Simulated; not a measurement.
# F5Ag2Cs, PBE: a self-consistent calculation at fixed positions

Program: an electronic-structure code (development build), plane waves with its own PAW datasets. The cell is a known structure type with other elements put in, at an estimated volume, with no exact symmetry. It was generated, and needn't be a real material.

## Input

Lengths are in Å, energies in eV and positions fractional. Keys for the starting density, mixing and convergence are left out.

```yaml
crystal:
  lattice:
    - [4.226756, 2.495593, 0.0]
    - [4.265963, -2.495593, 0.0]
    - [0.113673, -0.036621, -6.512117]
  atoms:
    - { symbol: F, position: [0.323, 0.315, 0.2] }
    - { symbol: F, position: [0.584, 0.916, 0.475] }
    - { symbol: Ag, position: [0.695, 0.605, 0.587] }
    - { symbol: F, position: [0.661, 0.673, 0.825] }
    - { symbol: F, position: [0.034, 0.366, 0.533] }
    - { symbol: Ag, position: [0.36, 0.26, 0.437] }
    - { symbol: F, position: [0.47, 0.48, 0.53] }
    - { symbol: Cs, position: [0.0, 0.0, 0.0] }
kpoints:
  mp_grid: { grid: [4, 4, 3], shift: [0.0, 0.0, 0.5] }
magnetization:
  spin_polarized: false
scf:
  occupations: { method: fermi_dirac }
  lower_state_search: "off"
hamiltonian:
  pseudopotentials: { kind: paw }
  xc: pbe
basis:
  ecutwfc: 420
```

## Result

- Free energy: -24848.1354 eV per cell, -3106.0169 eV per atom (its zero depends on the PAW datasets)
- Energy extrapolated to zero smearing: -24848.0398 eV per cell
- Valence electrons: 82
- k-points at the start of the run: 26
- Spin: not polarised

Electrons near each atom are the smooth valence density's integral over a sphere (radii in Å: F 0.96, Ag 1.40, Cs 1.40). The spheres may overlap, only waves up to 11 Å⁻¹ are summed, and the values aren't ionic charges.

| Atom | Electrons |
|---|---|
| F 1 | 7.19 |
| F 2 | 7.86 |
| Ag 3 | 24.31 |
| F 4 | 7.14 |
| F 5 | 7.78 |
| Ag 6 | 24.37 |
| F 7 | 7.71 |
| Cs 8 | 6.70 |

Long-wave Fourier components of the smooth valence density, as its integral over the cell times exp(-iG·r), in electrons:

| h k l | d, Å | Re | Im |
|---|---|---|---|
| 0 0 1 | 6.512 | -37.9 | 3.46 |
| 0 1 0 | 4.317 | -18.3 | -8.38 |
| 1 0 0 | 4.288 | -21.3 | 2.96 |
| 1 1 0 | 4.246 | -23.3 | -6.42 |
| 0 1 1 | 3.621 | -1.36 | 0.09 |
| 1 0 1 | 3.588 | -0.52 | 0.25 |
| 1 1 1 | 3.585 | 39.4 | 6.85 |
| 0 1 -1 | 3.576 | 35.1 | 16.7 |
| 1 0 -1 | 3.575 | 38.7 | -2.85 |
| 1 1 -1 | 3.529 | -0.43 | -0.45 |
| 0 0 2 | 3.256 | 26.8 | -3.71 |
| 0 1 2 | 2.617 | 2.06 | 6.04 |
| 1 1 2 | 2.606 | -14.8 | -5.88 |
| 1 0 2 | 2.598 | 2.11 | -3.58 |

This state isn't known to be the ground state.
